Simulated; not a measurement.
# O2Na5OsS, r2SCAN: a self-consistent calculation at fixed positions

Program: an electronic-structure code (development build), plane waves with its own PAW datasets. The cell is a known structure type with other elements put in, at an estimated volume. It was generated, and needn't be a real material.

## Input

Lengths are in Å, energies in eV and positions fractional. Keys for the starting density, mixing and convergence are left out.

```yaml
crystal:
  lattice:
    - [4.59478, 0.0, 0.0]
    - [0.0, 4.59478, 0.0]
    - [0.0, 0.0, 8.272522]
  atoms:
    - { symbol: O, position: [0.0, 0.0, 0.2198] }
    - { symbol: O, position: [0.0, 0.0, 0.7802] }
    - { symbol: Na, position: [0.5, 0.0, 0.2622] }
    - { symbol: Na, position: [0.0, 0.5, 0.2622] }
    - { symbol: Na, position: [0.5, 0.0, 0.7378] }
    - { symbol: Na, position: [0.0, 0.5, 0.7378] }
    - { symbol: Os, position: [0.0, 0.0, 0.0], spin: 2.0 }
    - { symbol: Na, position: [0.0, 0.0, 0.5] }
    - { symbol: S, position: [0.5, 0.5, 0.5] }
kpoints:
  mp_grid: { grid: [4, 4, 2], shift: [0.0, 0.0, 0.0] }
magnetization:
  spin_polarized: true
scf:
  occupations: { method: fermi_dirac }
hamiltonian:
  pseudopotentials: { kind: paw }
  xc: r2scan
basis:
  ecutwfc: 500
```

## Result

- Free energy: -20887.0157 eV per cell, -2320.7795 eV per atom (its zero depends on the PAW datasets)
- Energy extrapolated to zero smearing: -20886.9898 eV per cell
- Valence electrons: 79
- k-points at the start of the run: 20 (the crystal's symmetry wasn't imposed)
- Spin: collinear
- Total spin moment of the cell: about 1.0 μB

Electrons near each atom are the smooth valence density's integral over a sphere (radii in Å: O 0.95, Na 1.40, Os 1.40, S 1.32). The spheres may overlap, only waves up to 11 Å⁻¹ are summed, and the values aren't ionic charges. The spin moments are the program's own, from other spheres that don't overlap.

| Atom | Electrons | Spin moment, μB |
|---|---|---|
| O 1 | 5.80 | 0.09 |
| O 2 | 5.80 | 0.09 |
| Na 3 | 8.35 | 0.00 |
| Na 4 | 8.35 | 0.00 |
| Na 5 | 8.35 | 0.00 |
| Na 6 | 8.35 | 0.00 |
| Os 7 | 15.36 | 0.42 |
| Na 8 | 8.33 | 0.00 |
| S 9 | 5.27 | 0.00 |

Long-wave Fourier components of the smooth valence density, as its integral over the cell times exp(-iG·r), in electrons:

| h k l | d, Å | Re | Im |
|---|---|---|---|
| 0 0 1 | 8.273 | 0.56 | 0.00 |
| 0 1 0 | 4.595 | 26.4 | 0.00 |
| 1 0 0 | 4.595 | 26.4 | 0.00 |
| 0 0 2 | 4.136 | -15.6 | 0.00 |
| 0 1 1 | 4.017 | 10.0 | 0.00 |
| 0 1 -1 | 4.017 | 10.0 | 0.00 |
| 1 0 1 | 4.017 | 10.0 | 0.00 |
| 1 0 -1 | 4.017 | 10.0 | 0.00 |
| 1 1 0 | 3.249 | 1.64 | 0.00 |
| 1 -1 0 | 3.249 | 1.41 | 0.00 |
| 0 1 2 | 3.074 | 4.58 | 0.00 |
| 0 1 -2 | 3.074 | 4.58 | 0.00 |
| 1 0 2 | 3.074 | 4.58 | 0.00 |
| 1 0 -2 | 3.074 | 4.58 | 0.00 |

This state isn't known to be the ground state.
